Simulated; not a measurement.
# AuO4, r2SCAN50: a self-consistent calculation at fixed positions

Program: an electronic-structure code (development build), plane waves with its own PAW datasets. The system is an isolated atom, molecule or cluster in a periodic box.

## Input

Lengths are in Å, energies in eV and positions fractional. Keys for the starting density, mixing and convergence are left out.

```yaml
crystal:
  lattice:
    - [9.191981, 0.0, 0.0]
    - [0.0, 9.191981, 0.0]
    - [0.0, 0.0, 9.191981]
  atoms:
    - { symbol: Au, position: [0.5, 0.5, 0.5] }
    - { symbol: O, position: [0.610538557, 0.610538557, 0.610538557] }
    - { symbol: O, position: [0.610538557, 0.389461443, 0.389461443] }
    - { symbol: O, position: [0.389461443, 0.610538557, 0.389461443] }
    - { symbol: O, position: [0.389461443, 0.389461443, 0.610538557] }
kpoints:
  mp_grid: { grid: [1, 1, 1], shift: [0, 0, 0] }
magnetization:
  spin_polarized: true
scf:
  occupations: { method: fermi_dirac }
hamiltonian:
  pseudopotentials: { kind: paw }
  xc: r2scan50
basis:
  ecutwfc: 500
```

## Result

- Free energy: -15407.1320 eV per cell, -3081.4264 eV per atom (its zero depends on the PAW datasets)
- Energy extrapolated to zero smearing: -15407.1320 eV per cell
- Valence electrons: 43
- k-points at the start of the run: 1
- Spin: collinear
- Total spin moment of the cell: about 3.0 μB

Electrons near each atom are the smooth valence density's integral over a sphere (radii in Å: Au 1.40, O 0.95). The spheres may overlap, only waves up to 11 Å⁻¹ are summed, and the values aren't ionic charges. The spin moments are the program's own, from other spheres that don't overlap.

| Atom | Electrons | Spin moment, μB |
|---|---|---|
| Au 1 | 19.70 | 0.47 |
| O 2 | 5.53 | -0.96 |
| O 3 | 5.55 | 0.98 |
| O 4 | 5.55 | 1.03 |
| O 5 | 5.55 | 1.03 |

Long-wave Fourier components of the smooth valence density, as its integral over the cell times exp(-iG·r), in electrons:

| h k l | d, Å | Re | Im |
|---|---|---|---|
| 0 0 1 | 9.192 | -35.5 | -0.02 |
| 0 1 0 | 9.192 | -35.5 | -0.02 |
| 1 0 0 | 9.192 | -35.5 | -0.02 |
| 0 1 1 | 6.500 | 29.9 | 0.04 |
| 0 1 -1 | 6.500 | 29.7 | 0.00 |
| 1 0 1 | 6.500 | 29.9 | 0.06 |
| 1 0 -1 | 6.500 | 29.8 | 0.00 |
| 1 1 0 | 6.500 | 29.9 | 0.06 |
| 1 -1 0 | 6.500 | 29.8 | 0.00 |
| 1 1 1 | 5.307 | -25.6 | -5.95 |
| 1 1 -1 | 5.307 | -25.4 | 5.76 |
| 1 -1 1 | 5.307 | -25.4 | 5.76 |
| 1 -1 -1 | 5.307 | -25.5 | -5.81 |
| 0 0 2 | 4.596 | 18.5 | -0.01 |

This state isn't known to be the ground state.
